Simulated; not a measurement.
# CdIn2Te3, PBE: a self-consistent calculation at fixed positions

Program: an electronic-structure code (development build), plane waves with its own PAW datasets. The cell is a crystal's, with a point defect. It was generated, and needn't be a real material.

## Input

Lengths are in Å, energies in eV and positions fractional. Keys for the starting density, mixing and convergence are left out.

```yaml
crystal:
  lattice:
    - [-0.001601, 6.337377, -0.030531]
    - [6.4003, -0.001601, 0.041383]
    - [3.157997, 3.198397, -6.337179]
  atoms:
    - { symbol: Cd, position: [0.033086, 0.010699, 0.963588] }
    - { symbol: In, position: [0.463689, 0.459778, 0.989741] }
    - { symbol: In, position: [0.755993, 0.227465, 0.466381] }
    - { symbol: Te, position: [0.328875, 0.359922, 0.740368] }
    - { symbol: Te, position: [0.873149, 0.865301, 0.734685] }
    - { symbol: Te, position: [0.106708, 0.642043, 0.275974] }
kpoints:
  mp_grid: { grid: [3, 3, 3], shift: [0.5, 0.5, 0.0] }
magnetization:
  spin_polarized: false
scf:
  occupations: { method: fermi_dirac }
  lower_state_search: "off"
hamiltonian:
  pseudopotentials: { kind: paw }
  xc: pbe
basis:
  ecutwfc: 420
```

## Result

- Free energy: -40389.6297 eV per cell, -6731.6050 eV per atom (its zero depends on the PAW datasets)
- Energy extrapolated to zero smearing: -40389.5808 eV per cell
- Valence electrons: 94
- k-points at the start of the run: 14
- Spin: not polarised

Electrons near each atom are the smooth valence density's integral over a sphere (radii in Å: Cd 1.40, In 1.40, Te 1.40). The spheres may overlap, only waves up to 11 Å⁻¹ are summed, and the values aren't ionic charges.

| Atom | Electrons |
|---|---|
| Cd 1 | 18.88 |
| In 2 | 11.34 |
| In 3 | 11.36 |
| Te 4 | 14.27 |
| Te 5 | 14.10 |
| Te 6 | 14.06 |

Long-wave Fourier components of the smooth valence density, as its integral over the cell times exp(-iG·r), in electrons:

| h k l | d, Å | Re | Im |
|---|---|---|---|
| 0 0 1 | 6.342 | 13.3 | 16.5 |
| 0 1 0 | 5.744 | 0.45 | -4.29 |
| 1 0 1 | 5.691 | 0.79 | -19.6 |
| 0 1 1 | 5.684 | 15.1 | 16.3 |
| 1 0 0 | 5.647 | 20.6 | -5.89 |
| 1 -1 0 | 4.504 | 28.7 | -1.77 |
| 1 1 1 | 4.502 | 4.21 | -8.05 |
| 1 -1 1 | 3.700 | 28.7 | 34.7 |
| 1 1 0 | 3.675 | 25.9 | 33.0 |
| 1 1 2 | 3.667 | 34.3 | -18.5 |
| 1 -1 -1 | 3.645 | 34.8 | -41.3 |
| 0 1 -1 | 3.549 | -1.34 | -6.03 |
| 1 0 2 | 3.533 | -4.67 | 18.4 |
| 0 1 2 | 3.507 | 14.4 | -14.7 |

This state isn't known to be the ground state.
